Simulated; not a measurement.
# S2NaTi, r2SCAN: a self-consistent calculation at fixed positions

Program: an electronic-structure code (development build), plane waves with its own PAW datasets. The cell is a crystal's, with a point defect. It was generated, and needn't be a real material.

## Input

Lengths are in Å, energies in eV and positions fractional. Keys for the starting density, mixing and convergence are left out.

```yaml
crystal:
  lattice:
    - [1.718957, 2.956185, -0.00965]
    - [-1.705648, 2.948501, -0.037203]
    - [-1.655597, 0.926776, 6.64331]
  atoms:
    - { symbol: S, position: [0.011181, 0.987497, 0.015196] }
    - { symbol: Na, position: [0.55351, 0.958663, 0.510458] }
    - { symbol: S, position: [0.280095, 0.432698, 0.818047] }
    - { symbol: Ti, position: [0.744267, 0.519947, 0.190886] }
kpoints:
  mp_grid: { grid: [6, 6, 3], shift: [0.0, 0.0, 0.5] }
magnetization:
  spin_polarized: false
scf:
  occupations: { method: fermi_dirac }
  lower_state_search: "off"
hamiltonian:
  pseudopotentials: { kind: paw }
  xc: r2scan
basis:
  ecutwfc: 500
```

## Result

- Free energy: -5802.5963 eV per cell, -1450.6491 eV per atom (its zero depends on the PAW datasets)
- Energy extrapolated to zero smearing: -5802.5296 eV per cell
- Valence electrons: 33
- k-points at the start of the run: 56
- Spin: not polarised

Electrons near each atom are the smooth valence density's integral over a sphere (radii in Å: S 1.32, Na 1.40, Ti 1.40). The spheres may overlap, only waves up to 11 Å⁻¹ are summed, and the values aren't ionic charges.

| Atom | Electrons |
|---|---|
| S 1 | 5.84 |
| Na 2 | 8.47 |
| S 3 | 5.38 |
| Ti 4 | 11.20 |

Long-wave Fourier components of the smooth valence density, as the integral over the cell of the density times exp(-iG·r), in electrons:

| h k l | d, Å | Re | Im |
|---|---|---|---|
| 0 0 1 | 6.664 | 2.73 | -5.21 |
| 0 0 2 | 3.332 | 1.91 | -4.77 |
| 1 0 0 | 2.939 | -4.46 | 6.59 |
| 1 1 0 | 2.927 | -5.30 | -4.06 |
| 0 1 1 | 2.915 | -5.72 | 3.00 |
| 0 1 0 | 2.852 | -0.39 | 1.87 |
| 1 0 -1 | 2.841 | -0.18 | 0.20 |
| 1 1 1 | 2.819 | -0.15 | -2.76 |
| 1 1 -1 | 2.560 | 15.2 | -1.55 |
| 1 0 1 | 2.559 | 14.9 | -1.27 |
| 0 1 2 | 2.520 | 14.6 | 3.42 |
| 0 1 -1 | 2.402 | -8.19 | -5.76 |
| 1 0 -2 | 2.376 | -9.15 | -1.78 |
| 1 1 2 | 2.357 | -8.82 | 4.29 |

This state isn't known to be the ground state.
